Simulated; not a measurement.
# Al15N16, r2SCAN: a self-consistent calculation at fixed positions

Program: an electronic-structure code (development build), plane waves with its own PAW datasets. The cell is a crystal's, with a point defect. It was generated, and needn't be a real material.

## Input

Lengths are in Å, energies in eV and positions fractional. Keys for the starting density, mixing and convergence are left out.

```yaml
crystal:
  lattice:
    - [6.24744103, 0.0, 0.0]
    - [-3.12372052, 5.41044264, 0.0]
    - [0.0, 0.0, 10.08961727]
  atoms:
    - { symbol: Al, position: [0.166666667, 0.833333333, 0.5] }
    - { symbol: Al, position: [0.166666667, 0.333333333, 0.0] }
    - { symbol: Al, position: [0.166666667, 0.333333333, 0.5] }
    - { symbol: Al, position: [0.666666667, 0.833333333, 0.0] }
    - { symbol: Al, position: [0.666666667, 0.833333333, 0.5] }
    - { symbol: Al, position: [0.666666667, 0.333333333, 0.0] }
    - { symbol: Al, position: [0.666666667, 0.333333333, 0.5] }
    - { symbol: Al, position: [0.333333333, 0.666666667, 0.25] }
    - { symbol: Al, position: [0.333333333, 0.666666667, 0.75] }
    - { symbol: Al, position: [0.333333333, 0.166666667, 0.25] }
    - { symbol: Al, position: [0.333333333, 0.166666667, 0.75] }
    - { symbol: Al, position: [0.833333333, 0.666666667, 0.25] }
    - { symbol: Al, position: [0.833333333, 0.666666667, 0.75] }
    - { symbol: Al, position: [0.833333333, 0.166666667, 0.25] }
    - { symbol: Al, position: [0.833333333, 0.166666667, 0.75] }
    - { symbol: "N", position: [0.166666667, 0.833333333, 0.187558268], spin: 0.5 }
    - { symbol: "N", position: [0.166666667, 0.833333333, 0.6895] }
    - { symbol: "N", position: [0.166666667, 0.333333333, 0.1895] }
    - { symbol: "N", position: [0.166666667, 0.333333333, 0.6895] }
    - { symbol: "N", position: [0.666666667, 0.833333333, 0.1895] }
    - { symbol: "N", position: [0.666666667, 0.833333333, 0.6895] }
    - { symbol: "N", position: [0.666666667, 0.333333333, 0.1895] }
    - { symbol: "N", position: [0.666666667, 0.333333333, 0.6895] }
    - { symbol: "N", position: [0.333333333, 0.666666667, 0.4395] }
    - { symbol: "N", position: [0.331618392, 0.668381608, 0.940122524], spin: 0.5 }
    - { symbol: "N", position: [0.333333333, 0.166666667, 0.4395] }
    - { symbol: "N", position: [0.331618392, 0.163236784, 0.940122524], spin: 0.5 }
    - { symbol: "N", position: [0.833333333, 0.666666667, 0.4395] }
    - { symbol: "N", position: [0.836763216, 0.668381608, 0.940122524], spin: 0.5 }
    - { symbol: "N", position: [0.833333333, 0.166666667, 0.4395] }
    - { symbol: "N", position: [0.833333333, 0.166666667, 0.9395] }
kpoints:
  mp_grid: { grid: [4, 4, 2], shift: [0.0, 0.0, 0.5] }
magnetization:
  spin_polarized: true
scf:
  occupations: { method: fermi_dirac, width: 0.0367 }
hamiltonian:
  pseudopotentials: { kind: paw }
  xc: r2scan
basis:
  ecutwfc: 500
total_charge: -1
```

## Result

- Free energy: -14297.9356 eV per cell, -461.2237 eV per atom (its zero depends on the PAW datasets)
- Energy extrapolated to zero smearing: -14297.9356 eV per cell
- Valence electrons: 126
- k-points at the start of the run: 5
- Spin: collinear
- Total spin moment of the cell: about 2.0 μB

Electrons near each atom are the smooth valence density's integral over a sphere (radii in Å: Al 1.40, N 1.02). The spheres may overlap, only waves up to 11 Å⁻¹ are summed, and the values aren't ionic charges. The spin moments are the program's own, from other spheres that don't overlap.

| Atom | Electrons | Spin moment, μB |
|---|---|---|
| Al 1 | 3.35 | 0.00 |
| Al 2 | 3.30 | 0.00 |
| Al 3 | 3.35 | 0.00 |
| Al 4 | 3.30 | 0.00 |
| Al 5 | 3.35 | 0.00 |
| Al 6 | 3.30 | 0.00 |
| Al 7 | 3.35 | 0.00 |
| Al 8 | 3.34 | 0.00 |
| Al 9 | 3.33 | 0.00 |
| Al 10 | 3.34 | 0.00 |
| Al 11 | 3.33 | 0.00 |
| Al 12 | 3.34 | 0.00 |
| Al 13 | 3.33 | 0.00 |
| Al 14 | 3.35 | 0.00 |
| Al 15 | 3.34 | 0.00 |
| N 16 | 4.96 | 0.26 |
| N 17 | 5.20 | 0.00 |
| N 18 | 5.20 | 0.00 |
| N 19 | 5.20 | 0.00 |
| N 20 | 5.20 | 0.00 |
| N 21 | 5.20 | 0.00 |
| N 22 | 5.20 | 0.00 |
| N 23 | 5.20 | 0.00 |
| N 24 | 5.20 | 0.01 |
| N 25 | 4.93 | 0.43 |
| N 26 | 5.20 | 0.01 |
| N 27 | 4.93 | 0.43 |
| N 28 | 5.20 | 0.01 |
| N 29 | 4.93 | 0.43 |
| N 30 | 5.20 | 0.00 |
| N 31 | 5.20 | 0.00 |

Long-wave Fourier components of the smooth valence density, as its integral over the cell times exp(-iG·r), in electrons:

| h k l | d, Å | Re | Im |
|---|---|---|---|
| 0 0 1 | 10.090 | -2.33 | -0.08 |
| 0 1 0 | 5.410 | -0.64 | -1.31 |
| 1 0 0 | 5.410 | -0.64 | 1.31 |
| 1 -1 0 | 5.410 | 0.64 | 1.31 |
| 0 0 2 | 5.045 | -1.46 | -0.24 |
| 0 1 1 | 4.768 | -0.53 | -1.05 |
| 0 1 -1 | 4.768 | -0.52 | -1.17 |
| 1 0 1 | 4.768 | -0.52 | 1.17 |
| 1 0 -1 | 4.768 | -0.53 | 1.05 |
| 1 -1 1 | 4.768 | 0.53 | 1.05 |
| 1 -1 -1 | 4.768 | 0.52 | 1.17 |
| 0 1 2 | 3.690 | -0.24 | -0.60 |
| 0 1 -2 | 3.690 | -0.38 | -0.74 |
| 1 0 2 | 3.690 | -0.38 | 0.74 |

This state isn't known to be the ground state.
